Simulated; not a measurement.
# SO, r2SCAN: a self-consistent calculation at fixed positions

Program: an electronic-structure code (development build), plane waves with its own PAW datasets. The system is an isolated atom, molecule or cluster in a periodic box.

## Input

Lengths are in Å, energies in eV and positions fractional. Keys for the starting density, mixing and convergence are left out.

```yaml
crystal:
  lattice:
    - [9.874531, 0.0, 0.0]
    - [0.0, 9.91608, 0.0]
    - [0.0, 0.0, 9.348631]
  atoms:
    - { symbol: S, position: [0.545325798, 0.443917048, 0.534930408], spin: 0.5 }
    - { symbol: O, position: [0.454674202, 0.556082952, 0.465069592], spin: 0.5 }
kpoints:
  mp_grid: { grid: [1, 1, 1], shift: [0.0, 0.0, 0.0] }
magnetization:
  spin_polarized: true
scf:
  occupations: { method: fermi_dirac, width: 0.0505 }
hamiltonian:
  pseudopotentials: { kind: paw }
  xc: r2scan
basis:
  ecutwfc: 500
total_charge: 1
```

## Result

- Free energy: -1463.0035 eV per cell, -731.5017 eV per atom (its zero depends on the PAW datasets)
- Energy extrapolated to zero smearing: -1463.0026 eV per cell
- Valence electrons: 11
- k-points at the start of the run: 1
- Spin: collinear
- Total spin moment of the cell: about 1.0 μB

Electrons near each atom are the smooth valence density's integral over a sphere (radii in Å: S 1.32, O 0.95). The spheres may overlap, only waves up to 11 Å⁻¹ are summed, and the values aren't ionic charges. The spin moments are the program's own, from other spheres that don't overlap.

| Atom | Electrons | Spin moment, μB |
|---|---|---|
| S 1 | 5.33 | 0.16 |
| O 2 | 5.45 | 0.33 |

Long-wave Fourier components of the smooth valence density, as its integral over the cell times exp(-iG·r), in electrons:

| h k l | d, Å | Re | Im |
|---|---|---|---|
| 0 1 0 | 9.916 | -9.85 | 0.37 |
| 1 0 0 | 9.874 | -10.1 | -0.30 |
| 0 0 1 | 9.349 | -10.1 | -0.25 |
| 1 1 0 | 6.997 | 9.99 | -0.08 |
| 1 -1 0 | 6.997 | 8.05 | 0.73 |
| 0 1 1 | 6.802 | 9.78 | -0.17 |
| 0 1 -1 | 6.802 | 8.37 | -0.67 |
| 1 0 1 | 6.789 | 8.70 | 0.60 |
| 1 0 -1 | 6.789 | 9.86 | 0.08 |
| 1 1 1 | 5.602 | -9.35 | -0.20 |
| 1 1 -1 | 5.602 | -9.09 | 0.37 |
| 1 -1 1 | 5.602 | -6.26 | -1.02 |
| 1 -1 -1 | 5.602 | -8.59 | -0.57 |
| 0 2 0 | 4.958 | 6.96 | -0.92 |

This state isn't known to be the ground state.
